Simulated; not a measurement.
# O6F2Be4B2, a composed functional: a self-consistent calculation at fixed positions

Program: an electronic-structure code (development build), plane waves with its own PAW datasets. The cell is strained, with displaced atoms. It was generated, and needn't be a real material.

## Input

Lengths are in Å, energies in eV and positions fractional. Keys for the starting density, mixing and convergence are left out.

```yaml
crystal:
  lattice:
    - [3.80125, 2.200351, -0.000693]
    - [3.815505, -2.225037, 0.015121]
    - [2.515995, 0.021419, -8.503347]
  atoms:
    - { symbol: O, position: [0.074606, 0.92548, 0.25379] }
    - { symbol: O, position: [0.952054, 0.036054, 0.756481] }
    - { symbol: F, position: [0.489728, 0.004884, 0.001794] }
    - { symbol: F, position: [0.014479, 0.506124, 0.492457] }
    - { symbol: Be, position: [0.451255, 0.932424, 0.164426] }
    - { symbol: Be, position: [0.083802, 0.545269, 0.314515] }
    - { symbol: Be, position: [0.571769, 0.060904, 0.816117] }
    - { symbol: Be, position: [0.939209, 0.417539, 0.685504] }
    - { symbol: B, position: [0.736042, 0.265126, 0.253056] }
    - { symbol: B, position: [0.260313, 0.749821, 0.745545] }
    - { symbol: O, position: [0.556932, 0.737563, 0.763893] }
    - { symbol: O, position: [0.250459, 0.436004, 0.757437] }
    - { symbol: O, position: [0.434981, 0.25, 0.240629] }
    - { symbol: O, position: [0.735871, 0.562746, 0.256003] }
kpoints:
  mp_grid: { grid: [5, 5, 2], shift: [0.5, 0.0, 0.5] }
magnetization:
  spin_polarized: false
scf:
  occupations: { method: fermi_dirac }
  lower_state_search: "off"
hamiltonian:
  pseudopotentials: { kind: paw }
  xc: { exchange: r2scan, correlation: pbesol }
basis:
  ecutwfc: 500
```

## Result

- Free energy: -5751.9164 eV per cell, -410.8512 eV per atom (its zero depends on the PAW datasets)
- Energy extrapolated to zero smearing: -5751.9164 eV per cell
- Valence electrons: 64
- k-points at the start of the run: 25
- Spin: not polarised

Electrons near each atom are the smooth valence density's integral over a sphere (radii in Å: O 0.95, F 0.96, Be 1.31, B 1.15). The spheres may overlap, only waves up to 11 Å⁻¹ are summed, and the values aren't ionic charges.

| Atom | Electrons |
|---|---|
| O 1 | 5.96 |
| O 2 | 6.12 |
| F 3 | 6.92 |
| F 4 | 6.86 |
| Be 5 | 5.60 |
| Be 6 | 5.15 |
| Be 7 | 4.84 |
| Be 8 | 4.02 |
| B 9 | 5.06 |
| B 10 | 5.76 |
| O 11 | 6.08 |
| O 12 | 6.04 |
| O 13 | 6.06 |
| O 14 | 6.07 |

Long-wave Fourier components of the smooth valence density, as the integral over the cell of the density times exp(-iG·r), in electrons:

| h k l | d, Å | Re | Im |
|---|---|---|---|
| 0 0 1 | 8.508 | 1.10 | -0.43 |
| 0 0 2 | 4.254 | -25.1 | 2.23 |
| 0 1 0 | 3.799 | -0.41 | 1.07 |
| 1 0 0 | 3.772 | -0.78 | -2.09 |
| 1 1 1 | 3.764 | -0.59 | -0.19 |
| 0 1 1 | 3.666 | 8.52 | 0.00 |
| 1 0 1 | 3.660 | -9.33 | 0.43 |
| 1 1 0 | 3.654 | -7.77 | 0.51 |
| 0 1 -1 | 3.301 | 16.7 | -0.90 |
| 1 0 -1 | 3.269 | -16.9 | -0.54 |
| 1 1 2 | 3.264 | -16.1 | 0.48 |
| 1 0 2 | 3.062 | 0.00 | 1.11 |
| 1 1 -1 | 3.059 | -0.11 | -1.21 |
| 0 1 2 | 3.055 | -0.78 | -1.82 |

This state isn't known to be the ground state.
